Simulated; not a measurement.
# Si4Sc2ErTl, r2SCAN: a self-consistent calculation at fixed positions

Program: an electronic-structure code (development build), plane waves with its own PAW datasets. The cell is a stack of two films. It was generated, and needn't be a real material.

## Input

Lengths are in Å, energies in eV and positions fractional. Keys for the starting density, mixing and convergence are left out.

```yaml
crystal:
  lattice:
    - [3.516217, -0.003452, 0.000212]
    - [0.003585, -3.718647, -0.053182]
    - [0.000637, 0.153718, 10.581944]
  atoms:
    - { symbol: Si, position: [0.118686, 0.461973, 0.048007] }
    - { symbol: Si, position: [0.630665, 0.418278, 0.3125] }
    - { symbol: Si, position: [0.139343, 0.403197, 0.229439] }
    - { symbol: Si, position: [0.604225, 0.416998, 0.502297] }
    - { symbol: Sc, position: [0.661468, 0.902417, 0.126156] }
    - { symbol: Sc, position: [0.137681, 0.897879, 0.39923] }
    - { symbol: Er, position: [0.269201, 0.825617, 0.682364] }
    - { symbol: Tl, position: [0.792112, 0.277357, 0.854234] }
kpoints:
  mp_grid: { grid: [5, 5, 2], shift: [0.5, 0.0, 0.5] }
magnetization:
  spin_polarized: false
scf:
  occupations: { method: fermi_dirac, width: 0.0633 }
  lower_state_search: standard
hamiltonian:
  pseudopotentials: { kind: paw }
  xc: r2scan
basis:
  ecutwfc: 500
```

## Result

- Free energy: -30390.2086 eV per cell, -3798.7761 eV per atom (its zero depends on the PAW datasets)
- Energy extrapolated to zero smearing: -30390.0922 eV per cell
- Valence electrons: 73
- k-points at the start of the run: 25
- Spin: not polarised

Electrons near each atom are the smooth valence density's integral over a sphere (radii in Å: Si 1.40, Sc 1.40, Er 1.40, Tl 1.40). The spheres may overlap, only waves up to 11 Å⁻¹ are summed, and the values aren't ionic charges.

| Atom | Electrons |
|---|---|
| Si 1 | 4.07 |
| Si 2 | 4.86 |
| Si 3 | 4.95 |
| Si 4 | 3.83 |
| Sc 5 | 9.94 |
| Sc 6 | 9.98 |
| Er 7 | 20.09 |
| Tl 8 | 11.53 |

Long-wave Fourier components of the smooth valence density, as its integral over the cell times exp(-iG·r), in electrons:

| h k l | d, Å | Re | Im |
|---|---|---|---|
| 0 0 1 | 10.579 | -3.40 | 7.34 |
| 0 0 2 | 5.289 | -12.1 | -4.89 |
| 0 1 0 | 3.717 | 11.7 | 11.9 |
| 0 1 -1 | 3.539 | -1.16 | -11.7 |
| 0 0 3 | 3.526 | 5.14 | -12.5 |
| 1 0 0 | 3.516 | 0.87 | -7.57 |
| 0 1 1 | 3.476 | -6.87 | -9.49 |
| 1 0 1 | 3.337 | 7.33 | 16.3 |
| 1 0 -1 | 3.337 | -10.0 | 17.4 |
| 0 1 -2 | 3.083 | -19.8 | 0.92 |
| 0 1 2 | 3.001 | 13.5 | -11.6 |
| 1 0 2 | 2.928 | -6.80 | 15.4 |
| 1 0 -2 | 2.928 | 9.89 | -2.60 |
| 0 0 4 | 2.645 | -15.6 | 12.4 |

This state isn't known to be the ground state.
